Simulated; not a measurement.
# Co2RbF6Na7, r2SCAN: a self-consistent calculation at fixed positions

Program: an electronic-structure code (development build), plane waves with its own PAW datasets. The cell is a known structure type with other elements put in, at an estimated volume. It was generated, and needn't be a real material.

## Input

Lengths are in Å, energies in eV and positions fractional. Keys for the starting density, mixing and convergence are left out.

```yaml
crystal:
  lattice:
    - [0.0, 4.50665606, 0.0]
    - [5.58543116, -2.25332803, 0.0]
    - [0.20037928, 0.0, -11.03824858]
  atoms:
    - { symbol: Co, position: [0.5833, 0.1666, 0.7589] }
    - { symbol: Co, position: [0.4167, 0.8334, 0.2411] }
    - { symbol: Rb, position: [0.0, 0.0, 0.0] }
    - { symbol: F, position: [0.6755, 0.351, 0.6058] }
    - { symbol: F, position: [0.3245, 0.649, 0.3942] }
    - { symbol: F, position: [0.3158, 0.6316, 0.1069] }
    - { symbol: F, position: [0.6842, 0.3684, 0.8931] }
    - { symbol: Na, position: [0.2728, 0.5456, 0.8967] }
    - { symbol: Na, position: [0.7272, 0.4544, 0.1033] }
    - { symbol: Na, position: [0.5, 0.0, 0.5] }
    - { symbol: Na, position: [0.8531, 0.7062, 0.7227] }
    - { symbol: Na, position: [0.1469, 0.2938, 0.2773] }
    - { symbol: F, position: [0.417, 0.834, 0.7323] }
    - { symbol: F, position: [0.583, 0.166, 0.2677] }
    - { symbol: Na, position: [0.2352, 0.4704, 0.5934] }
    - { symbol: Na, position: [0.7648, 0.5296, 0.4066] }
kpoints:
  mp_grid: { grid: [4, 3, 2], shift: [0.5, 0.0, 0.5] }
magnetization:
  spin_polarized: false
scf:
  occupations: { method: fermi_dirac, width: 0.0458 }
  lower_state_search: "off"
hamiltonian:
  pseudopotentials: { kind: paw }
  xc: r2scan
basis:
  ecutwfc: 500
```

## Result

- Free energy: -28822.9354 eV per cell, -1801.4335 eV per atom (its zero depends on the PAW datasets)
- Energy extrapolated to zero smearing: -28822.8815 eV per cell
- Valence electrons: 148
- k-points at the start of the run: 12
- Spin: not polarised

Electrons near each atom are the smooth valence density's integral over a sphere (radii in Å: Co 1.39, Rb 1.40, F 0.96, Na 1.40). The spheres may overlap, only waves up to 11 Å⁻¹ are summed, and the values aren't ionic charges.

| Atom | Electrons |
|---|---|
| Co 1 | 16.91 |
| Co 2 | 16.91 |
| Rb 3 | 7.49 |
| F 4 | 6.76 |
| F 5 | 6.76 |
| F 6 | 6.74 |
| F 7 | 6.74 |
| Na 8 | 8.30 |
| Na 9 | 8.30 |
| Na 10 | 8.33 |
| Na 11 | 8.31 |
| Na 12 | 8.31 |
| F 13 | 6.75 |
| F 14 | 6.75 |
| Na 15 | 8.32 |
| Na 16 | 8.32 |

Long-wave Fourier components of the smooth valence density, as its integral over the cell times exp(-iG·r), in electrons:

| h k l | d, Å | Re | Im |
|---|---|---|---|
| 0 0 1 | 11.038 | -3.76 | 0.00 |
| 0 1 0 | 5.585 | -14.8 | 0.00 |
| 0 0 2 | 5.519 | -27.3 | 0.00 |
| 0 1 1 | 5.020 | 11.4 | 0.00 |
| 0 1 -1 | 4.947 | -12.3 | 0.00 |
| 1 0 0 | 4.179 | -39.6 | 0.00 |
| 1 -1 0 | 4.179 | -39.6 | 0.00 |
| 0 1 2 | 3.962 | -14.0 | 0.00 |
| 1 0 1 | 3.917 | -7.65 | 0.00 |
| 1 -1 -1 | 3.917 | -7.65 | 0.00 |
| 1 0 -1 | 3.900 | 24.9 | 0.00 |
| 1 -1 1 | 3.900 | 24.9 | 0.00 |
| 0 1 -2 | 3.890 | -19.1 | 0.00 |
| 0 0 3 | 3.679 | 1.48 | 0.00 |

This state isn't known to be the ground state.
